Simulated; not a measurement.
# Cu2La2Te2, r2SCAN: a self-consistent calculation at fixed positions

Program: an electronic-structure code (development build), plane waves with its own PAW datasets. The cell is a known structure type with other elements put in, at an estimated volume. It was generated, and needn't be a real material.

## Input

Lengths are in Å, energies in eV and positions fractional. Keys for the starting density, mixing and convergence are left out.

```yaml
crystal:
  lattice:
    - [2.189276, 3.791934, 0.0]
    - [-2.189276, 3.791934, 0.0]
    - [0.0, 0.0, 9.768293]
  atoms:
    - { symbol: Cu, position: [0.3333, 0.3334, 0.75] }
    - { symbol: Cu, position: [0.6666, 0.6667, 0.25] }
    - { symbol: La, position: [0.0, 0.0, 0.0] }
    - { symbol: La, position: [0.0, 0.0, 0.5] }
    - { symbol: Te, position: [0.3333, 0.3334, 0.25] }
    - { symbol: Te, position: [0.6666, 0.6667, 0.75] }
kpoints:
  mp_grid: { grid: [5, 5, 2], shift: [0.0, 0.0, 0.5] }
magnetization:
  spin_polarized: false
scf:
  occupations: { method: fermi_dirac }
  lower_state_search: "off"
hamiltonian:
  pseudopotentials: { kind: paw }
  xc: r2scan
basis:
  ecutwfc: 500
```

## Result

- Free energy: -39786.4307 eV per cell, -6631.0718 eV per atom (its zero depends on the PAW datasets)
- Energy extrapolated to zero smearing: -39786.3807 eV per cell
- Valence electrons: 92
- k-points at the start of the run: 9
- Spin: not polarised

Electrons near each atom are the smooth valence density's integral over a sphere (radii in Å: Cu 1.40, La 1.40, Te 1.40). The spheres may overlap, only waves up to 11 Å⁻¹ are summed, and the values aren't ionic charges.

| Atom | Electrons |
|---|---|
| Cu 1 | 18.64 |
| Cu 2 | 18.64 |
| La 3 | 8.14 |
| La 4 | 8.14 |
| Te 5 | 14.29 |
| Te 6 | 14.29 |

Long-wave Fourier components of the smooth valence density, as its integral over the cell times exp(-iG·r), in electrons:

| h k l | d, Å | Re | Im |
|---|---|---|---|
| 0 0 2 | 4.884 | -45.2 | 0.00 |
| 0 1 0 | 3.792 | -16.3 | 0.01 |
| 1 0 0 | 3.792 | -16.3 | -0.01 |
| 1 1 0 | 3.792 | -16.3 | 0.00 |
| 0 1 1 | 3.535 | 8.56 | 0.00 |
| 0 1 -1 | 3.535 | -8.56 | 0.00 |
| 1 0 1 | 3.535 | 8.56 | 0.00 |
| 1 0 -1 | 3.535 | -8.56 | 0.00 |
| 1 1 1 | 3.535 | -8.57 | 0.00 |
| 1 1 -1 | 3.535 | 8.57 | 0.00 |
| 0 1 2 | 2.995 | 31.8 | -0.01 |
| 0 1 -2 | 2.995 | 31.8 | -0.01 |
| 1 0 2 | 2.995 | 31.8 | 0.01 |
| 1 0 -2 | 2.995 | 31.8 | 0.01 |

This state isn't known to be the ground state.
